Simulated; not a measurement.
# N2H12B2, PBE: a self-consistent calculation at fixed positions

Program: an electronic-structure code (development build), plane waves with its own PAW datasets. The cell matches entry 4116439 of the Crystallography Open Database, at 0.995 times its volume per atom.

## Input

Lengths are in Å, energies in eV and positions fractional. Keys for the starting density, mixing and convergence are left out.

```yaml
crystal:
  lattice:
    - [5.38618297, 0.0, 0.0]
    - [0.0, 4.87901319, 0.0]
    - [0.0, 0.0, 4.9778514]
  atoms:
    - { symbol: "N", position: [0.0, 0.235, 0.314] }
    - { symbol: "N", position: [0.5, 0.765, 0.814] }
    - { symbol: H, position: [0.0, 0.453, 0.341] }
    - { symbol: H, position: [0.5, 0.547, 0.841] }
    - { symbol: H, position: [0.14, 0.148, 0.397] }
    - { symbol: H, position: [0.36, 0.852, 0.897] }
    - { symbol: H, position: [0.86, 0.148, 0.397] }
    - { symbol: H, position: [0.64, 0.852, 0.897] }
    - { symbol: B, position: [0.0, 0.185, 0.0] }
    - { symbol: B, position: [0.5, 0.815, 0.5] }
    - { symbol: H, position: [0.0, 0.957, 0.94] }
    - { symbol: H, position: [0.5, 0.043, 0.44] }
    - { symbol: H, position: [0.185, 0.264, 0.9] }
    - { symbol: H, position: [0.315, 0.736, 0.4] }
    - { symbol: H, position: [0.815, 0.264, 0.9] }
    - { symbol: H, position: [0.685, 0.736, 0.4] }
kpoints:
  mp_grid: { grid: [4, 4, 4], shift: [0.0, 0.5, 0.5] }
magnetization:
  spin_polarized: false
scf:
  occupations: { method: fermi_dirac }
hamiltonian:
  pseudopotentials: { kind: paw }
  xc: pbe
basis:
  ecutwfc: 420
```

## Result

- Free energy: -1273.6623 eV per cell, -79.6039 eV per atom (its zero depends on the PAW datasets)
- Energy extrapolated to zero smearing: -1273.6623 eV per cell
- Valence electrons: 28
- k-points at the start of the run: 12
- Spin: not polarised

Electrons near each atom are the smooth valence density's integral over a sphere (radii in Å: N 1.02, H 0.66, B 1.15). The spheres may overlap, only waves up to 11 Å⁻¹ are summed, and the values aren't ionic charges.

| Atom | Electrons |
|---|---|
| N 1 | 5.67 |
| N 2 | 5.67 |
| H 3 | 0.85 |
| H 4 | 0.85 |
| H 5 | 1.07 |
| H 6 | 1.07 |
| H 7 | 1.07 |
| H 8 | 1.07 |
| B 9 | 3.87 |
| B 10 | 3.87 |
| H 11 | 0.84 |
| H 12 | 0.84 |
| H 13 | 0.81 |
| H 14 | 0.81 |
| H 15 | 0.81 |
| H 16 | 0.81 |

Long-wave Fourier components of the smooth valence density, as its integral over the cell times exp(-iG·r), in electrons:

| h k l | d, Å | Re | Im |
|---|---|---|---|
| 0 1 0 | 4.879 | 4.39 | 0.00 |
| 1 0 1 | 3.656 | 1.25 | -7.66 |
| 1 0 -1 | 3.656 | 1.25 | 7.66 |
| 1 1 0 | 3.616 | 0.00 | -13.6 |
| 1 -1 0 | 3.616 | 0.00 | 13.6 |
| 0 1 1 | 3.484 | -6.67 | -0.58 |
| 0 1 -1 | 3.484 | 6.67 | -0.58 |
| 1 1 1 | 2.926 | 1.98 | 0.15 |
| 1 1 -1 | 2.926 | 1.98 | -0.15 |
| 1 -1 1 | 2.926 | 1.98 | 0.15 |
| 1 -1 -1 | 2.926 | 1.98 | -0.15 |
| 2 0 0 | 2.693 | 8.79 | 0.00 |
| 0 0 2 | 2.489 | 0.08 | 10.3 |
| 0 2 0 | 2.439 | -8.03 | 0.00 |

This state isn't known to be the ground state.
